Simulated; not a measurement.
# Sr2Te2, r2SCAN: a self-consistent calculation at fixed positions

Program: an electronic-structure code (development build), plane waves with its own PAW datasets. The cell is strained, with displaced atoms. It was generated, and needn't be a real material.

## Input

Lengths are in Å, energies in eV and positions fractional. Keys for the starting density, mixing and convergence are left out.

```yaml
crystal:
  lattice:
    - [-3.263759, -0.000716, 3.269208]
    - [3.253988, -0.010701, 3.259438]
    - [-0.009985, 6.50535, -0.011417]
  atoms:
    - { symbol: Sr, position: [0.947031, 0.94119, 0.019309] }
    - { symbol: Sr, position: [0.509117, 0.503892, 0.502264] }
    - { symbol: Te, position: [0.978324, 0.984794, 0.494028] }
    - { symbol: Te, position: [0.497707, 0.503388, 0.961468] }
kpoints:
  mp_grid: { grid: [4, 4, 3], shift: [0.5, 0.0, 0.5] }
magnetization:
  spin_polarized: false
scf:
  occupations: { method: fermi_dirac, width: 0.033 }
  lower_state_search: "off"
hamiltonian:
  pseudopotentials: { kind: paw }
  xc: r2scan
basis:
  ecutwfc: 500
```

## Result

- Free energy: -21107.3591 eV per cell, -5276.8398 eV per atom (its zero depends on the PAW datasets)
- Energy extrapolated to zero smearing: -21107.3591 eV per cell
- Valence electrons: 52
- k-points at the start of the run: 24
- Spin: not polarised

Electrons near each atom are the smooth valence density's integral over a sphere (radii in Å: Sr 1.40, Te 1.40). The spheres may overlap, only waves up to 11 Å⁻¹ are summed, and the values aren't ionic charges.

| Atom | Electrons |
|---|---|
| Sr 1 | 8.06 |
| Sr 2 | 8.05 |
| Te 3 | 14.31 |
| Te 4 | 14.33 |

Long-wave Fourier components of the smooth valence density, as its integral over the cell times exp(-iG·r), in electrons:

| h k l | d, Å | Re | Im |
|---|---|---|---|
| 0 0 1 | 6.505 | -0.46 | 2.02 |
| 1 0 0 | 4.620 | -0.48 | 4.16 |
| 0 1 0 | 4.606 | -0.51 | 4.10 |
| 0 1 -1 | 3.767 | -11.2 | 4.99 |
| 1 0 -1 | 3.767 | -11.2 | 3.75 |
| 1 0 1 | 3.766 | -10.6 | -4.03 |
| 0 1 1 | 3.751 | -10.8 | -2.77 |
| 1 1 0 | 3.264 | 29.0 | 5.10 |
| 1 -1 0 | 3.259 | 30.4 | 0.43 |
| 0 0 2 | 3.253 | 29.0 | 4.16 |
| 1 1 -1 | 2.922 | -1.54 | -0.47 |
| 1 -1 1 | 2.917 | -0.36 | 1.29 |
| 1 1 1 | 2.913 | -0.63 | 2.50 |
| 1 -1 -1 | 2.910 | -0.20 | -1.43 |

This state isn't known to be the ground state.
